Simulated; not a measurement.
# Ca4HgMn2, r2SCAN: a self-consistent calculation at fixed positions

Program: an electronic-structure code (development build), plane waves with its own PAW datasets. The cell is a known structure type with other elements put in, then strained and with its atoms displaced. It was generated, and needn't be a real material.

## Input

Lengths are in Å, energies in eV and positions fractional. Keys for the starting density, mixing and convergence are left out.

```yaml
crystal:
  lattice:
    - [5.277264, 0.113334, 0.112478]
    - [-2.540482, 4.528213, -0.165039]
    - [0.125077, -3.269371, 8.805394]
  atoms:
    - { symbol: Ca, position: [0.172545, 0.435124, 0.617031] }
    - { symbol: Ca, position: [0.805897, 0.579763, 0.379854] }
    - { symbol: Hg, position: [0.001359, 0.042065, 0.006348] }
    - { symbol: Mn, position: [0.134771, 0.186807, 0.28311] }
    - { symbol: Mn, position: [0.911208, 0.779566, 0.704055] }
    - { symbol: Ca, position: [0.435854, 0.824944, 0.217489] }
    - { symbol: Ca, position: [0.601829, 0.168123, 0.78107] }
kpoints:
  mp_grid: { grid: [4, 4, 2], shift: [0.0, 0.5, 0.0] }
magnetization:
  spin_polarized: false
scf:
  occupations: { method: gaussian, width: 0.135 }
  lower_state_search: "off"
hamiltonian:
  pseudopotentials: { kind: paw }
  xc: r2scan
basis:
  ecutwfc: 500
```

## Result

- Free energy: -28914.7843 eV per cell, -4130.6835 eV per atom (its zero depends on the PAW datasets)
- Energy extrapolated to zero smearing: -28914.7136 eV per cell
- Valence electrons: 90
- k-points at the start of the run: 16
- Spin: not polarised

Electrons near each atom are the smooth valence density's integral over a sphere (radii in Å: Ca 1.40, Hg 1.40, Mn 1.40). The spheres may overlap, only waves up to 11 Å⁻¹ are summed, and the values aren't ionic charges.

| Atom | Electrons |
|---|---|
| Ca 1 | 8.53 |
| Ca 2 | 8.47 |
| Hg 3 | 18.68 |
| Mn 4 | 14.32 |
| Mn 5 | 14.28 |
| Ca 6 | 8.41 |
| Ca 7 | 8.39 |

Long-wave Fourier components of the smooth valence density, as its integral over the cell times exp(-iG·r), in electrons:

| h k l | d, Å | Re | Im |
|---|---|---|---|
| 0 0 1 | 8.719 | 1.93 | -1.15 |
| 1 0 0 | 4.597 | 28.8 | -1.04 |
| 0 1 -1 | 4.547 | 31.5 | -2.65 |
| 1 -1 0 | 4.372 | 24.0 | 0.56 |
| 1 0 -1 | 4.368 | 18.0 | -2.85 |
| 0 0 2 | 4.359 | -18.1 | -3.16 |
| 1 -1 1 | 4.323 | 18.3 | -0.22 |
| 0 1 0 | 4.255 | 16.2 | -2.61 |
| 0 1 -2 | 3.840 | -7.68 | -3.64 |
| 1 0 1 | 3.820 | -8.76 | 2.65 |
| 1 -1 -1 | 3.594 | -2.88 | 11.2 |
| 1 -1 2 | 3.513 | 16.1 | 6.39 |
| 1 0 -2 | 3.454 | 16.2 | 4.94 |
| 0 1 1 | 3.363 | 14.2 | -7.45 |

This state isn't known to be the ground state.
